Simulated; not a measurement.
# Ag4As3K, PBE: a self-consistent calculation at fixed positions

Program: an electronic-structure code (development build), plane waves with its own PAW datasets. The cell is a known structure type with other elements put in, then strained and with its atoms displaced. It was generated, and needn't be a real material.

## Input

Lengths are in Å, energies in eV and positions fractional. Keys for the starting density, mixing and convergence are left out.

```yaml
crystal:
  lattice:
    - [2.216633, 3.774965, 0.003169]
    - [-2.155229, 3.739513, 0.032454]
    - [-0.098866, -2.449768, 11.655874]
  atoms:
    - { symbol: Ag, position: [0.109423, 0.099112, 0.272835] }
    - { symbol: Ag, position: [0.939684, 0.897012, 0.734939] }
    - { symbol: Ag, position: [0.293721, 0.308671, 0.911209] }
    - { symbol: Ag, position: [0.658304, 0.722396, 0.100994] }
    - { symbol: As, position: [0.245862, 0.203615, 0.688386] }
    - { symbol: As, position: [0.810736, 0.731818, 0.314108] }
    - { symbol: As, position: [0.010235, 0.9972, 0.012671] }
    - { symbol: K, position: [0.492221, 0.519106, 0.505549] }
kpoints:
  mp_grid: { grid: [5, 5, 2], shift: [0.0, 0.0, 0.5] }
magnetization:
  spin_polarized: false
scf:
  occupations: { method: fermi_dirac }
  lower_state_search: "off"
hamiltonian:
  pseudopotentials: { kind: paw }
  xc: pbe
basis:
  ecutwfc: 420
```

## Result

- Free energy: -46467.8088 eV per cell, -5808.4761 eV per atom (its zero depends on the PAW datasets)
- Energy extrapolated to zero smearing: -46467.7409 eV per cell
- Valence electrons: 130
- k-points at the start of the run: 25
- Spin: not polarised

Electrons near each atom are the smooth valence density's integral over a sphere (radii in Å: Ag 1.40, As 1.40, K 1.40). The spheres may overlap, only waves up to 11 Å⁻¹ are summed, and the values aren't ionic charges.

| Atom | Electrons |
|---|---|
| Ag 1 | 18.13 |
| Ag 2 | 18.10 |
| Ag 3 | 17.99 |
| Ag 4 | 18.08 |
| As 5 | 14.06 |
| As 6 | 14.12 |
| As 7 | 13.88 |
| K 8 | 7.86 |

Long-wave Fourier components of the smooth valence density, as its integral over the cell times exp(-iG·r), in electrons:

| h k l | d, Å | Re | Im |
|---|---|---|---|
| 0 0 1 | 11.667 | 20.9 | -1.82 |
| 0 0 2 | 5.833 | -18.6 | -1.67 |
| 0 0 3 | 3.889 | 30.7 | -2.62 |
| 1 0 0 | 3.780 | 22.7 | -7.49 |
| 0 1 0 | 3.737 | 22.8 | 2.33 |
| 1 1 -1 | 3.732 | 24.5 | -2.98 |
| 1 0 -1 | 3.724 | -17.4 | -1.67 |
| 1 1 0 | 3.680 | -15.3 | -4.24 |
| 0 1 -1 | 3.656 | -11.6 | -2.11 |
| 1 0 1 | 3.481 | 22.4 | -1.31 |
| 0 1 1 | 3.469 | 25.3 | 1.24 |
| 1 1 -2 | 3.440 | 27.6 | 4.65 |
| 1 0 -2 | 3.353 | -35.3 | -4.95 |
| 1 1 1 | 3.324 | -33.7 | 3.38 |

This state isn't known to be the ground state.
